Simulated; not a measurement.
# Pb2Ti2O6, r2SCAN: a self-consistent calculation at fixed positions

Program: an electronic-structure code (development build), plane waves with its own PAW datasets. The cell matches entry 9011193 of the Crystallography Open Database, at 1.015 times its volume per atom.

## Input

Lengths are in Å, energies in eV and positions fractional. Keys for the starting density, mixing and convergence are left out.

```yaml
crystal:
  lattice:
    - [3.99019172, 3.99019172, 0.0]
    - [3.99019172, -3.99019172, 0.0]
    - [0.0, 0.0, 3.99019172]
  atoms:
    - { symbol: Pb, position: [0.0, 0.0, 0.0] }
    - { symbol: Pb, position: [0.5, 0.5, 0.0] }
    - { symbol: Ti, position: [0.0, 0.5, 0.5] }
    - { symbol: Ti, position: [0.5, 0.0, 0.5] }
    - { symbol: O, position: [0.0, 0.5, 0.0] }
    - { symbol: O, position: [0.5, 0.0, 0.0] }
    - { symbol: O, position: [0.25, 0.25, 0.5] }
    - { symbol: O, position: [0.75, 0.75, 0.5] }
    - { symbol: O, position: [0.25, 0.75, 0.5] }
    - { symbol: O, position: [0.75, 0.25, 0.5] }
kpoints:
  mp_grid: { grid: [3, 3, 5], shift: [0.0, 0.0, 0.0] }
magnetization:
  spin_polarized: false
scf:
  occupations: { method: fermi_dirac }
hamiltonian:
  pseudopotentials: { kind: paw }
  xc: r2scan
basis:
  ecutwfc: 500
```

## Result

- Free energy: -32271.4006 eV per cell, -3227.1401 eV per atom (its zero depends on the PAW datasets)
- Energy extrapolated to zero smearing: -32271.4006 eV per cell
- Valence electrons: 88
- k-points at the start of the run: 9
- Spin: not polarised

Electrons near each atom are the smooth valence density's integral over a sphere (radii in Å: Pb 1.40, Ti 1.40, O 0.95). The spheres may overlap, only waves up to 11 Å⁻¹ are summed, and the values aren't ionic charges.

| Atom | Electrons |
|---|---|
| Pb 1 | 11.74 |
| Pb 2 | 11.74 |
| Ti 3 | 11.63 |
| Ti 4 | 11.63 |
| O 5 | 5.71 |
| O 6 | 5.71 |
| O 7 | 5.71 |
| O 8 | 5.71 |
| O 9 | 5.71 |
| O 10 | 5.71 |

Long-wave Fourier components of the smooth valence density, as its integral over the cell times exp(-iG·r), in electrons:

| h k l | d, Å | Re | Im |
|---|---|---|---|
| 1 -1 0 | 3.990 | -8.70 | 0.00 |
| 0 0 1 | 3.990 | -8.70 | 0.00 |
| 1 1 0 | 3.990 | -8.70 | 0.00 |
| 0 2 0 | 2.821 | 18.8 | 0.00 |
| 1 -1 1 | 2.821 | 18.8 | 0.00 |
| 1 -1 -1 | 2.821 | 18.8 | 0.00 |
| 1 1 1 | 2.821 | 18.8 | 0.00 |
| 1 1 -1 | 2.821 | 18.8 | 0.00 |
| 2 0 0 | 2.821 | 18.8 | 0.00 |
| 0 2 1 | 2.304 | 21.4 | 0.00 |
| 0 2 -1 | 2.304 | 21.4 | 0.00 |
| 2 0 1 | 2.304 | 21.4 | 0.00 |
| 2 0 -1 | 2.304 | 21.4 | 0.00 |
| 2 -2 0 | 1.995 | 36.3 | 0.00 |

This state isn't known to be the ground state.
